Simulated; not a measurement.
# NbNi3, PBE: a self-consistent calculation at fixed positions

Program: an electronic-structure code (development build), plane waves with its own PAW datasets. The cell is strained, with displaced atoms. It was generated, and needn't be a real material.

## Input

Lengths are in Å, energies in eV and positions fractional. Keys for the starting density, mixing and convergence are left out.

```yaml
crystal:
  lattice:
    - [0.000685, 3.519716, -0.001258]
    - [3.513553, 0.000685, 0.018534]
    - [1.738149, 1.761488, -3.584773]
  atoms:
    - { symbol: Nb, position: [0.006145, 0.994315, 0.012043] }
    - { symbol: Ni, position: [0.49661, 0.501007, 0.987214] }
    - { symbol: Ni, position: [0.751645, 0.239405, 0.488862] }
    - { symbol: Ni, position: [0.236842, 0.759769, 0.508132] }
kpoints:
  mp_grid: { grid: [6, 6, 5], shift: [0.5, 0.0, 0.0] }
magnetization:
  spin_polarized: false
scf:
  occupations: { method: fermi_dirac }
  lower_state_search: "off"
hamiltonian:
  pseudopotentials: { kind: paw }
  xc: pbe
basis:
  ecutwfc: 420
```

## Result

- Free energy: -22072.1275 eV per cell, -5518.0319 eV per atom (its zero depends on the PAW datasets)
- Energy extrapolated to zero smearing: -22072.1012 eV per cell
- Valence electrons: 67
- k-points at the start of the run: 90
- Spin: not polarised

Electrons near each atom are the smooth valence density's integral over a sphere (radii in Å: Nb 1.40, Ni 1.38). The spheres may overlap, only waves up to 11 Å⁻¹ are summed, and the values aren't ionic charges.

| Atom | Electrons |
|---|---|
| Nb 1 | 11.91 |
| Ni 2 | 18.38 |
| Ni 3 | 18.36 |
| Ni 4 | 18.35 |

Long-wave Fourier components of the smooth valence density, as the integral over the cell of the density times exp(-iG·r), in electrons:

| h k l | d, Å | Re | Im |
|---|---|---|---|
| 0 0 1 | 3.593 | -6.62 | 0.28 |
| 0 1 0 | 3.170 | -4.99 | 0.35 |
| 1 0 1 | 3.162 | -6.36 | -2.23 |
| 1 0 0 | 3.160 | -5.48 | -0.54 |
| 0 1 1 | 3.143 | -10.2 | -1.36 |
| 1 1 1 | 2.487 | -6.91 | -0.43 |
| 1 -1 0 | 2.486 | -6.79 | -0.88 |
| 1 -1 1 | 2.052 | 35.7 | 1.49 |
| 1 1 0 | 2.052 | 35.8 | 0.98 |
| 1 1 2 | 2.038 | 35.2 | 2.48 |
| 1 -1 -1 | 2.037 | 35.2 | -0.05 |
| 0 1 -1 | 1.989 | -6.78 | 1.30 |
| 1 0 2 | 1.981 | -8.17 | -2.66 |
| 1 0 -1 | 1.980 | -8.93 | 0.67 |

This state isn't known to be the ground state. Spin polarisation was switched off, and a magnetic state may lie much lower.
